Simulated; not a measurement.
# B3N6LiSr4, RPBE: a self-consistent calculation at fixed positions

Program: an electronic-structure code (development build), plane waves with its own PAW datasets. The cell is a known structure type with other elements put in, at an estimated volume, with no exact symmetry. It was generated, and needn't be a real material.

## Input

Lengths are in Å, energies in eV and positions fractional. Keys for the starting density, mixing and convergence are left out.

```yaml
crystal:
  lattice:
    - [-3.7158057, 3.73364746, 3.82088807]
    - [3.96944365, -3.6910978, 4.03197536]
    - [3.75158928, 3.72688138, -3.77833841]
  atoms:
    - { symbol: B, position: [0.973476, 0.492377, 0.48073] }
    - { symbol: B, position: [0.497455, 0.998167, 0.485039] }
    - { symbol: B, position: [0.509803, 0.49562, 0.001661] }
    - { symbol: "N", position: [0.019162, 0.340449, 0.338375] }
    - { symbol: "N", position: [0.308142, 0.99431, 0.321343] }
    - { symbol: "N", position: [0.977996, 0.656835, 0.67664] }
    - { symbol: "N", position: [0.690452, 0.04143, 0.721832] }
    - { symbol: "N", position: [0.334707, 0.323202, 0.992879] }
    - { symbol: "N", position: [0.691379, 0.66607, 0.981792] }
    - { symbol: Li, position: [0.997357, 0.993883, 0.005223] }
    - { symbol: Sr, position: [0.51502, 0.493969, 0.49428] }
    - { symbol: Sr, position: [0.493153, 0.005764, 0.996113] }
    - { symbol: Sr, position: [0.997522, 0.997056, 0.520776] }
    - { symbol: Sr, position: [0.006524, 0.497354, 0.994072] }
kpoints:
  mp_grid: { grid: [4, 3, 4], shift: [0.5, 0.5, 0.0] }
magnetization:
  spin_polarized: false
scf:
  occupations: { method: cold, width: 0.0734 }
hamiltonian:
  pseudopotentials: { kind: paw }
  xc: rpbe
basis:
  ecutwfc: 420
```

## Result

- Free energy: -17207.1853 eV per cell, -1229.0847 eV per atom (its zero depends on the PAW datasets)
- Energy extrapolated to zero smearing: -17207.1853 eV per cell
- Valence electrons: 82
- k-points at the start of the run: 24
- Spin: not polarised

Electrons near each atom are the smooth valence density's integral over a sphere (radii in Å: B 1.15, N 1.02, Li 1.40, Sr 1.40). The spheres may overlap, only waves up to 11 Å⁻¹ are summed, and the values aren't ionic charges.

| Atom | Electrons |
|---|---|
| B 1 | 4.36 |
| B 2 | 4.11 |
| B 3 | 4.07 |
| N 4 | 5.06 |
| N 5 | 5.09 |
| N 6 | 5.05 |
| N 7 | 4.90 |
| N 8 | 5.09 |
| N 9 | 4.92 |
| Li 10 | 2.58 |
| Sr 11 | 8.06 |
| Sr 12 | 8.05 |
| Sr 13 | 8.03 |
| Sr 14 | 8.08 |

Long-wave Fourier components of the smooth valence density, as its integral over the cell times exp(-iG·r), in electrons:

| h k l | d, Å | Re | Im |
|---|---|---|---|
| 0 1 0 | 5.684 | -0.23 | -1.84 |
| 1 0 0 | 5.433 | 2.11 | 1.18 |
| 0 0 1 | 5.385 | 2.27 | 1.97 |
| 0 1 -1 | 5.376 | 1.32 | -0.66 |
| 1 -1 0 | 5.337 | 0.80 | -3.30 |
| 1 0 -1 | 5.326 | 2.32 | -1.04 |
| 1 1 -1 | 3.920 | -5.17 | 1.66 |
| 1 -1 -1 | 3.854 | -5.17 | 0.40 |
| 1 -1 1 | 3.730 | -5.31 | 0.56 |
| 1 1 0 | 3.252 | -10.7 | 0.06 |
| 0 1 1 | 3.223 | -8.04 | 0.63 |
| 0 2 -1 | 3.217 | -12.7 | -0.90 |
| 1 -2 0 | 3.191 | -11.6 | -0.51 |
| 1 0 1 | 3.139 | -13.0 | 0.65 |

This state isn't known to be the ground state.
